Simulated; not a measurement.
# Sc2As2, PBE: a self-consistent calculation at fixed positions

Program: an electronic-structure code (development build), plane waves with its own PAW datasets. The cell is strained, with displaced atoms. It was generated, and needn't be a real material.

## Input

Lengths are in Å, energies in eV and positions fractional. Keys for the starting density, mixing and convergence are left out.

```yaml
crystal:
  lattice:
    - [-2.702911, -0.003248, 2.679125]
    - [2.705507, 0.007108, 2.681722]
    - [0.010357, 5.378363, 0.00386]
  atoms:
    - { symbol: Sc, position: [0.052245, 0.970027, 0.974219] }
    - { symbol: Sc, position: [0.47228, 0.491936, 0.526003] }
    - { symbol: As, position: [0.064709, 0.965957, 0.495858] }
    - { symbol: As, position: [0.52064, 0.494295, 0.066732] }
kpoints:
  mp_grid: { grid: [5, 5, 4], shift: [0.0, 0.0, 0.5] }
magnetization:
  spin_polarized: false
scf:
  occupations: { method: fermi_dirac }
  lower_state_search: "off"
hamiltonian:
  pseudopotentials: { kind: paw }
  xc: pbe
basis:
  ecutwfc: 420
```

## Result

- Free energy: -13988.3776 eV per cell, -3497.0944 eV per atom (its zero depends on the PAW datasets)
- Energy extrapolated to zero smearing: -13988.3708 eV per cell
- Valence electrons: 52
- k-points at the start of the run: 50
- Spin: not polarised

Electrons near each atom are the smooth valence density's integral over a sphere (radii in Å: Sc 1.40, As 1.40). The spheres may overlap, only waves up to 11 Å⁻¹ are summed, and the values aren't ionic charges.

| Atom | Electrons |
|---|---|
| Sc 1 | 9.64 |
| Sc 2 | 9.79 |
| As 3 | 14.42 |
| As 4 | 14.34 |

Long-wave Fourier components of the smooth valence density, as its integral over the cell times exp(-iG·r), in electrons:

| h k l | d, Å | Re | Im |
|---|---|---|---|
| 0 0 1 | 5.378 | -1.14 | -2.77 |
| 0 1 0 | 3.809 | -0.40 | 3.10 |
| 1 0 0 | 3.806 | -1.17 | -6.89 |
| 0 1 1 | 3.114 | -7.13 | 2.95 |
| 1 0 -1 | 3.109 | -7.49 | 0.48 |
| 1 0 1 | 3.104 | -5.53 | 8.31 |
| 0 1 -1 | 3.103 | -6.63 | -4.97 |
| 1 -1 0 | 2.704 | 27.6 | -9.13 |
| 0 0 2 | 2.689 | 26.4 | -6.51 |
| 1 1 0 | 2.680 | 29.7 | -2.19 |
| 1 -1 -1 | 2.420 | 0.51 | 2.65 |
| 1 -1 1 | 2.412 | -0.26 | -1.47 |
| 1 1 1 | 2.400 | -1.00 | -2.94 |
| 1 1 -1 | 2.398 | -0.14 | 1.12 |

This state isn't known to be the ground state.
